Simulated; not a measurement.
# YSb2, PBE +U: a self-consistent calculation at fixed positions

Program: an electronic-structure code (development build), plane waves with its own PAW datasets. The cell is a crystal's, with a point defect. It was generated, and needn't be a real material.

## Input

Lengths are in Å, energies in eV and positions fractional. Keys for the starting density, mixing and convergence are left out.

```yaml
crystal:
  lattice:
    - [-2.97865, 5.956093, 2.997025]
    - [2.975463, 0.006875, 2.980088]
    - [2.987877, 2.98543, -0.005539]
  atoms:
    - { symbol: "Y", position: [0.022357, 0.04752, 0.883813] }
    - { symbol: Sb, position: [0.241773, 0.738136, 0.523986] }
    - { symbol: Sb, position: [0.72592, 0.349088, 0.46985] }
kpoints:
  mp_grid: { grid: [3, 5, 5], shift: [0.0, 0.0, 0.5] }
magnetization:
  spin_polarized: false
scf:
  occupations: { method: cold, width: 0.0189 }
  lower_state_search: "off"
hamiltonian:
  pseudopotentials: { kind: paw }
  xc: pbe
  hubbard:
    projectors: all-electron-ortho-atomic
    sites: [{ species: "Y", l: d, u_eff: 1.46 }]
basis:
  ecutwfc: 420
```

## Result

- Free energy: -16815.6915 eV per cell, -5605.2305 eV per atom (its zero depends on the PAW datasets)
- Energy extrapolated to zero smearing: -16815.6915 eV per cell
- Valence electrons: 41
- k-points at the start of the run: 38
- Spin: not polarised

Electrons near each atom are the smooth valence density's integral over a sphere (radii in Å: Y 1.40, Sb 1.40). The spheres may overlap, only waves up to 11 Å⁻¹ are summed, and the values aren't ionic charges.

| Atom | Electrons |
|---|---|
| Y 1 | 9.02 |
| Sb 2 | 13.21 |
| Sb 3 | 12.96 |

Eigenvalues of the Hubbard occupation matrices (for one spin):

- Y 1 4d: 0.15 0.16 0.19 0.31 0.36

Long-wave Fourier components of the smooth valence density, as its integral over the cell times exp(-iG·r), in electrons:

| h k l | d, Å | Re | Im |
|---|---|---|---|
| 1 0 0 | 6.894 | 7.80 | -1.48 |
| 1 0 1 | 3.599 | 9.60 | 4.14 |
| 0 1 1 | 3.596 | 9.13 | 1.75 |
| 0 1 0 | 3.595 | -0.74 | 0.10 |
| 0 0 1 | 3.453 | -14.9 | 3.72 |
| 2 0 0 | 3.447 | -13.4 | -5.67 |
| 1 1 1 | 3.445 | -13.5 | 4.72 |
| 1 -1 0 | 3.434 | -10.9 | -5.68 |
| 1 1 0 | 2.987 | 21.2 | -5.02 |
| 1 -1 -1 | 2.982 | 20.5 | 3.24 |
| 2 0 1 | 2.980 | 21.3 | 5.97 |
| 1 0 -1 | 2.746 | 0.95 | -3.75 |
| 2 1 1 | 2.739 | 3.25 | 0.81 |
| 2 -1 0 | 2.729 | 10.8 | 3.29 |

This state isn't known to be the ground state.
